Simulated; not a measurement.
# Ta2Er2O8, LDA: a self-consistent calculation at fixed positions

Program: an electronic-structure code (development build), plane waves with its own PAW datasets. The cell matches entry 1530905 of the Crystallography Open Database, at 0.992 times its volume per atom.

## Input

Lengths are in Å, energies in eV and positions fractional. Keys for the starting density, mixing and convergence are left out.

```yaml
crystal:
  lattice:
    - [5.27497851, 0.0, 0.0]
    - [0.0, 5.42754405, 0.0]
    - [-0.5707447, 0.0, 5.05640095]
  atoms:
    - { symbol: Ta, position: [0.25, 0.3049, 0.0] }
    - { symbol: Ta, position: [0.75, 0.6951, 0.0] }
    - { symbol: Er, position: [0.25, 0.7662, 0.5] }
    - { symbol: Er, position: [0.75, 0.2338, 0.5] }
    - { symbol: O, position: [0.4947, 0.4351, 0.2692] }
    - { symbol: O, position: [0.0053, 0.4351, 0.7308] }
    - { symbol: O, position: [0.5053, 0.5649, 0.7308] }
    - { symbol: O, position: [0.9947, 0.5649, 0.2692] }
    - { symbol: O, position: [0.0981, 0.0832, 0.2507] }
    - { symbol: O, position: [0.4019, 0.0832, 0.7493] }
    - { symbol: O, position: [0.9019, 0.9168, 0.7493] }
    - { symbol: O, position: [0.5981, 0.9168, 0.2507] }
kpoints:
  mp_grid: { grid: [4, 4, 4], shift: [0.5, 0.0, 0.5] }
magnetization:
  spin_polarized: true
scf:
  occupations: { method: fermi_dirac }
hamiltonian:
  pseudopotentials: { kind: paw }
  xc: lda
basis:
  ecutwfc: 420
```

## Result

- Free energy: -47546.7304 eV per cell, -3962.2275 eV per atom (its zero depends on the PAW datasets)
- Energy extrapolated to zero smearing: -47546.4085 eV per cell
- Valence electrons: 118
- k-points at the start of the run: 24
- Spin: collinear
- Total spin moment of the cell: about 6.0 μB

Electrons near each atom are the smooth valence density's integral over a sphere (radii in Å: Ta 1.40, Er 1.40, O 0.95). The spheres may overlap, only waves up to 11 Å⁻¹ are summed, and the values aren't ionic charges. The spin moments are the program's own, from other spheres that don't overlap.

| Atom | Electrons | Spin moment, μB |
|---|---|---|
| Ta 1 | 11.73 | 0.00 |
| Ta 2 | 11.73 | 0.00 |
| Er 3 | 20.36 | 2.81 |
| Er 4 | 20.36 | 2.81 |
| O 5 | 5.81 | 0.03 |
| O 6 | 5.81 | 0.03 |
| O 7 | 5.81 | 0.03 |
| O 8 | 5.81 | 0.03 |
| O 9 | 5.66 | 0.04 |
| O 10 | 5.66 | 0.04 |
| O 11 | 5.66 | 0.04 |
| O 12 | 5.66 | 0.04 |

Long-wave Fourier components of the smooth valence density, as its integral over the cell times exp(-iG·r), in electrons:

| h k l | d, Å | Re | Im |
|---|---|---|---|
| 0 1 0 | 5.428 | -3.88 | 0.00 |
| 0 0 1 | 5.056 | -20.2 | 0.00 |
| 1 1 0 | 3.770 | 11.4 | 0.00 |
| 1 -1 0 | 3.770 | -11.4 | 0.00 |
| 0 1 1 | 3.700 | -6.39 | 0.00 |
| 0 1 -1 | 3.700 | -6.39 | 0.00 |
| 1 1 -1 | 3.147 | -42.0 | 0.00 |
| 1 -1 -1 | 3.147 | 42.0 | 0.00 |
| 1 1 1 | 2.912 | -40.0 | 0.00 |
| 1 -1 1 | 2.912 | 40.0 | 0.00 |
| 0 2 0 | 2.714 | -15.4 | 0.00 |
| 2 0 0 | 2.621 | -15.5 | 0.00 |
| 0 0 2 | 2.528 | 4.63 | 0.00 |
| 2 0 -1 | 2.441 | 26.6 | 0.00 |

This state isn't known to be the ground state. An open f shell has many self-consistent states, and a run often ends in a higher one.
